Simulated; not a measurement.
# ZnNi2N2, a composed functional: a self-consistent calculation at fixed positions

Program: an electronic-structure code (development build), plane waves with its own PAW datasets. The cell is a known structure type with other elements put in, then strained and with its atoms displaced. It was generated, and needn't be a real material.

## Input

Lengths are in Å, energies in eV and positions fractional. Keys for the starting density, mixing and convergence are left out.

```yaml
crystal:
  lattice:
    - [0.003559, 3.073014, 0.012414]
    - [3.05266, 0.003559, -0.008781]
    - [1.543619, 1.516361, -5.42867]
  atoms:
    - { symbol: Zn, position: [0.97824, 0.004904, 0.020785] }
    - { symbol: Ni, position: [0.320232, 0.317971, 0.342116] }
    - { symbol: Ni, position: [0.633822, 0.701652, 0.674226] }
    - { symbol: "N", position: [0.148883, 0.13836, 0.721801] }
    - { symbol: "N", position: [0.883444, 0.871819, 0.304748] }
kpoints:
  mp_grid: { grid: [6, 6, 4], shift: [0.0, 0.5, 0.0] }
magnetization:
  spin_polarized: false
scf:
  occupations: { method: fermi_dirac, width: 0.1089 }
  lower_state_search: "off"
hamiltonian:
  pseudopotentials: { kind: paw }
  xc: { exchange: pbe, correlation: lda }
basis:
  ecutwfc: 420
```

## Result

- Free energy: -15868.1646 eV per cell, -3173.6329 eV per atom (its zero depends on the PAW datasets)
- Energy extrapolated to zero smearing: -15868.0697 eV per cell
- Valence electrons: 58
- k-points at the start of the run: 72
- Spin: not polarised

Electrons near each atom are the smooth valence density's integral over a sphere (radii in Å: Zn 1.40, Ni 1.38, N 1.02). The spheres may overlap, only waves up to 11 Å⁻¹ are summed, and the values aren't ionic charges.

| Atom | Electrons |
|---|---|
| Zn 1 | 13.44 |
| Ni 2 | 17.74 |
| Ni 3 | 17.71 |
| N 4 | 5.07 |
| N 5 | 5.20 |

Long-wave Fourier components of the smooth valence density, as its integral over the cell times exp(-iG·r), in electrons:

| h k l | d, Å | Re | Im |
|---|---|---|---|
| 0 0 1 | 5.430 | -8.29 | -0.33 |
| 1 0 0 | 2.963 | -1.97 | -1.49 |
| 1 0 1 | 2.951 | 0.06 | -1.74 |
| 0 1 1 | 2.943 | -4.94 | 0.15 |
| 0 1 0 | 2.934 | 3.23 | 0.19 |
| 0 0 2 | 2.715 | -10.5 | 0.17 |
| 1 0 -1 | 2.352 | 25.4 | 6.63 |
| 0 1 2 | 2.340 | 25.0 | -4.89 |
| 1 0 2 | 2.333 | 25.8 | 1.47 |
| 0 1 -1 | 2.327 | 25.7 | 0.23 |
| 1 1 1 | 2.168 | 33.7 | -0.46 |
| 1 -1 0 | 2.163 | 32.9 | 5.29 |
| 1 -1 -1 | 2.016 | -1.12 | 0.24 |
| 1 1 0 | 2.015 | -6.32 | -0.26 |

This state isn't known to be the ground state.
